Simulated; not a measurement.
# CdO2, a composed functional: a self-consistent calculation at fixed positions

Program: an electronic-structure code (development build), plane waves with its own PAW datasets. The cell is a crystal's, with a point defect. It was generated, and needn't be a real material.

## Input

Lengths are in Å, energies in eV and positions fractional. Keys for the starting density, mixing and convergence are left out.

```yaml
crystal:
  lattice:
    - [2.955565, 1.692198, -0.008709]
    - [2.942348, -1.669483, -0.03842]
    - [0.175112, -0.050067, -5.899452]
  atoms:
    - { symbol: Cd, position: [0.521663, 0.479148, 0.500448] }
    - { symbol: O, position: [0.323943, 0.340152, 0.204644] }
    - { symbol: O, position: [0.689975, 0.651713, 0.788793] }
kpoints:
  mp_grid: { grid: [6, 6, 3], shift: [0.0, 0.5, 0.5] }
magnetization:
  spin_polarized: false
scf:
  occupations: { method: gaussian, width: 0.1061 }
  lower_state_search: "off"
hamiltonian:
  pseudopotentials: { kind: paw }
  xc: { exchange: { rpbe: 0.76, slater: 0.24 }, correlation: pbe }
basis:
  ecutwfc: 420
```

## Result

- Free energy: -9335.0324 eV per cell, -3111.6775 eV per atom (its zero depends on the PAW datasets)
- Energy extrapolated to zero smearing: -9335.0092 eV per cell
- Valence electrons: 32
- k-points at the start of the run: 54
- Spin: not polarised

Electrons near each atom are the smooth valence density's integral over a sphere (radii in Å: Cd 1.40, O 0.95). The spheres may overlap, only waves up to 11 Å⁻¹ are summed, and the values aren't ionic charges.

| Atom | Electrons |
|---|---|
| Cd 1 | 18.83 |
| O 2 | 5.26 |
| O 3 | 5.28 |

Long-wave Fourier components of the smooth valence density, as its integral over the cell times exp(-iG·r), in electrons:

| h k l | d, Å | Re | Im |
|---|---|---|---|
| 0 0 1 | 5.897 | -14.6 | 0.11 |
| 0 0 2 | 2.949 | 5.88 | -0.38 |
| 1 1 0 | 2.947 | 8.69 | 0.01 |
| 1 0 0 | 2.930 | -16.5 | 1.95 |
| 0 1 0 | 2.909 | -17.7 | -1.83 |
| 1 1 1 | 2.677 | -6.93 | 0.10 |
| 0 1 1 | 2.645 | 4.76 | 1.22 |
| 1 0 1 | 2.628 | 4.39 | -1.51 |
| 1 0 -1 | 2.621 | 18.1 | -2.01 |
| 1 1 -1 | 2.597 | -19.4 | 0.32 |
| 0 1 -1 | 2.575 | 17.0 | 1.63 |
| 1 1 2 | 2.125 | 15.4 | 0.02 |
| 0 1 2 | 2.107 | -9.36 | -1.21 |
| 1 0 2 | 2.082 | -10.2 | 1.37 |

This state isn't known to be the ground state.
